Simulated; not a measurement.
# Si2Ru2Ir2, PBE +U: a self-consistent calculation at fixed positions

Program: an electronic-structure code (development build), plane waves with its own PAW datasets. The cell is a known structure type with other elements put in, at an estimated volume. It was generated, and needn't be a real material.

## Input

Lengths are in Å, energies in eV and positions fractional. Keys for the starting density, mixing and convergence are left out.

```yaml
crystal:
  lattice:
    - [3.816067, 0.0, 0.0]
    - [0.0, 3.816067, 0.0]
    - [0.0, 0.0, 6.099503]
  atoms:
    - { symbol: Si, position: [0.25, 0.25, 0.175] }
    - { symbol: Si, position: [0.75, 0.75, 0.825] }
    - { symbol: Ru, position: [0.75, 0.25, 0.0] }
    - { symbol: Ru, position: [0.25, 0.75, 0.0] }
    - { symbol: Ir, position: [0.25, 0.25, 0.679] }
    - { symbol: Ir, position: [0.75, 0.75, 0.321] }
kpoints:
  mp_grid: { grid: [5, 5, 3], shift: [0.0, 0.0, 0.0] }
magnetization:
  spin_polarized: false
scf:
  occupations: { method: fermi_dirac }
  lower_state_search: "off"
hamiltonian:
  pseudopotentials: { kind: paw }
  xc: pbe
  hubbard:
    projectors: all-electron-ortho-atomic
    sites: [{ species: Ru, l: d, u_eff: 0.72 }]
basis:
  ecutwfc: 420
```

## Result

- Free energy: -36894.8822 eV per cell, -6149.1470 eV per atom (its zero depends on the PAW datasets)
- Energy extrapolated to zero smearing: -36894.7857 eV per cell
- Valence electrons: 74
- k-points at the start of the run: 12
- Spin: not polarised

Electrons near each atom are the smooth valence density's integral over a sphere (radii in Å: Si 1.40, Ru 1.40, Ir 1.40). The spheres may overlap, only waves up to 11 Å⁻¹ are summed, and the values aren't ionic charges.

| Atom | Electrons |
|---|---|
| Si 1 | 4.75 |
| Si 2 | 4.75 |
| Ru 3 | 16.27 |
| Ru 4 | 16.27 |
| Ir 5 | 15.72 |
| Ir 6 | 15.72 |

Eigenvalues of the Hubbard occupation matrices (for one spin):

- Ru 3 4d: 0.69 0.73 0.78 0.78 0.84
- Ru 4 4d: 0.69 0.73 0.78 0.78 0.84

Long-wave Fourier components of the smooth valence density, as its integral over the cell times exp(-iG·r), in electrons:

| h k l | d, Å | Re | Im |
|---|---|---|---|
| 0 0 1 | 6.099 | 18.0 | 0.00 |
| 0 1 1 | 3.235 | 16.9 | 0.00 |
| 0 1 -1 | 3.235 | -16.9 | 0.00 |
| 1 0 1 | 3.235 | 16.9 | 0.00 |
| 1 0 -1 | 3.235 | -16.9 | 0.00 |
| 0 0 2 | 3.050 | 5.79 | 0.00 |
| 1 1 0 | 2.698 | -1.68 | 0.00 |
| 1 -1 0 | 2.698 | 1.68 | 0.00 |
| 1 1 1 | 2.468 | 21.9 | 0.00 |
| 1 1 -1 | 2.468 | 21.9 | 0.00 |
| 1 -1 1 | 2.468 | -21.9 | 0.00 |
| 1 -1 -1 | 2.468 | -21.9 | 0.00 |
| 0 1 2 | 2.382 | -12.5 | 0.00 |
| 0 1 -2 | 2.382 | 12.5 | 0.00 |

This state isn't known to be the ground state.
